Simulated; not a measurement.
# Si2As2Ta2, r2SCANh: a self-consistent calculation at fixed positions

Program: an electronic-structure code (development build), plane waves with its own PAW datasets. The cell is strained, with displaced atoms. It was generated, and needn't be a real material.

## Input

Lengths are in Å, energies in eV and positions fractional. Keys for the starting density, mixing and convergence are left out.

```yaml
crystal:
  lattice:
    - [3.514928, -0.003075, -0.00549]
    - [-0.003075, 3.495427, -0.005792]
    - [-0.012329, -0.013007, 7.827206]
  atoms:
    - { symbol: Si, position: [0.986223, 0.988492, 0.002271] }
    - { symbol: Si, position: [0.50919, 0.510183, 0.001353] }
    - { symbol: As, position: [0.518382, 0.970607, 0.611112] }
    - { symbol: As, position: [0.981183, 0.475392, 0.384637] }
    - { symbol: Ta, position: [0.512187, 0.980619, 0.249887] }
    - { symbol: Ta, position: [0.018607, 0.489098, 0.742307] }
kpoints:
  mp_grid: { grid: [3, 3, 2], shift: [0, 0, 0] }
magnetization:
  spin_polarized: false
scf:
  occupations: { method: fermi_dirac, width: 0.0132 }
hamiltonian:
  pseudopotentials: { kind: paw }
  xc: r2scanh
basis:
  ecutwfc: 500
```

## Result

The hybrid ran on the mesh above. Its free energy and density were then corrected to a 5×5×3 mesh, by adding the change that an r2SCAN run showed between the two meshes.

- Free energy: -30894.8535 eV per cell, -5149.1422 eV per atom (its zero depends on the PAW datasets)
- Valence electrons: 64
- k-points at the start of the run: 10
- Spin: not polarised

Electrons near each atom are the smooth valence density's integral over a sphere (radii in Å: Si 1.40, As 1.40, Ta 1.40). The spheres may overlap, only waves up to 11 Å⁻¹ are summed, and the values aren't ionic charges.

| Atom | Electrons |
|---|---|
| Si 1 | 3.87 |
| Si 2 | 3.87 |
| As 3 | 14.33 |
| As 4 | 14.33 |
| Ta 5 | 11.39 |
| Ta 6 | 11.30 |

Long-wave Fourier components of the smooth valence density, as its integral over the cell times exp(-iG·r), in electrons:

| h k l | d, Å | Re | Im |
|---|---|---|---|
| 0 0 1 | 7.827 | -15.1 | -0.38 |
| 0 0 2 | 3.914 | -9.71 | -0.84 |
| 1 0 0 | 3.515 | -0.05 | 2.52 |
| 0 1 0 | 3.495 | -0.08 | 0.98 |
| 1 0 -1 | 3.210 | -1.61 | -2.10 |
| 1 0 1 | 3.203 | 1.26 | -1.15 |
| 0 1 -1 | 3.196 | 1.18 | 0.52 |
| 0 1 1 | 3.188 | -0.76 | -0.60 |
| 1 0 -2 | 2.619 | -0.35 | -16.9 |
| 0 1 -2 | 2.611 | -2.58 | 17.3 |
| 1 0 2 | 2.611 | -0.50 | 18.1 |
| 0 0 3 | 2.609 | 11.7 | 0.40 |
| 0 1 2 | 2.603 | 3.49 | -17.4 |
| 1 -1 0 | 2.481 | -26.0 | 4.86 |

This state isn't known to be the ground state.
